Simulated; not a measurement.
# As2Cs6, r2SCAN: a self-consistent calculation at fixed positions

Program: an electronic-structure code (development build), plane waves with its own PAW datasets. The cell is a known structure type with other elements put in, then strained and with its atoms displaced. It was generated, and needn't be a real material.

## Input

Lengths are in Å, energies in eV and positions fractional. Keys for the starting density, mixing and convergence are left out.

```yaml
crystal:
  lattice:
    - [6.197221, -0.001836, 0.001727]
    - [-3.100201, 5.36393, 3.8e-05]
    - [0.003061, 0.001845, 10.984372]
  atoms:
    - { symbol: As, position: [0.343724, 0.649876, 0.237241] }
    - { symbol: As, position: [0.661534, 0.333542, 0.752041] }
    - { symbol: Cs, position: [0.999606, 0.981941, 0.245507] }
    - { symbol: Cs, position: [0.978557, 0.985178, 0.742567] }
    - { symbol: Cs, position: [0.349689, 0.699007, 0.576647] }
    - { symbol: Cs, position: [0.699508, 0.340613, 0.076942] }
    - { symbol: Cs, position: [0.321238, 0.638218, 0.926422] }
    - { symbol: Cs, position: [0.669747, 0.34723, 0.4273] }
kpoints:
  mp_grid: { grid: [4, 4, 2], shift: [0.0, 0.0, 0.0] }
magnetization:
  spin_polarized: false
scf:
  occupations: { method: methfessel_paxton, width: 0.0136 }
  lower_state_search: "off"
hamiltonian:
  pseudopotentials: { kind: paw }
  xc: r2scan
basis:
  ecutwfc: 500
```

## Result

- Free energy: -43847.7803 eV per cell, -5480.9725 eV per atom (its zero depends on the PAW datasets)
- Energy extrapolated to zero smearing: -43847.7803 eV per cell
- Valence electrons: 84
- k-points at the start of the run: 20
- Spin: not polarised

Electrons near each atom are the smooth valence density's integral over a sphere (radii in Å: As 1.40, Cs 1.40). The spheres may overlap, only waves up to 11 Å⁻¹ are summed, and the values aren't ionic charges.

| Atom | Electrons |
|---|---|
| As 1 | 13.93 |
| As 2 | 13.93 |
| Cs 3 | 6.71 |
| Cs 4 | 6.71 |
| Cs 5 | 6.69 |
| Cs 6 | 6.70 |
| Cs 7 | 6.70 |
| Cs 8 | 6.70 |

Long-wave Fourier components of the smooth valence density, as its integral over the cell times exp(-iG·r), in electrons:

| h k l | d, Å | Re | Im |
|---|---|---|---|
| 0 0 1 | 10.984 | 1.21 | 0.07 |
| 0 0 2 | 5.492 | -25.1 | -3.08 |
| 1 -1 0 | 5.367 | -11.6 | 0.66 |
| 1 0 0 | 5.365 | -13.7 | 1.75 |
| 0 1 0 | 5.363 | -15.4 | 0.78 |
| 1 -1 1 | 4.823 | 13.6 | 0.58 |
| 1 -1 -1 | 4.822 | -14.8 | 3.42 |
| 1 0 1 | 4.822 | -12.7 | -1.26 |
| 0 1 1 | 4.820 | 11.0 | 1.27 |
| 1 0 -1 | 4.819 | 14.4 | -0.63 |
| 0 1 -1 | 4.819 | -15.6 | -1.75 |
| 1 -1 2 | 3.839 | -2.72 | 1.18 |
| 1 0 2 | 3.839 | -2.12 | -0.38 |
| 1 -1 -2 | 3.838 | -6.77 | -1.36 |

This state isn't known to be the ground state.
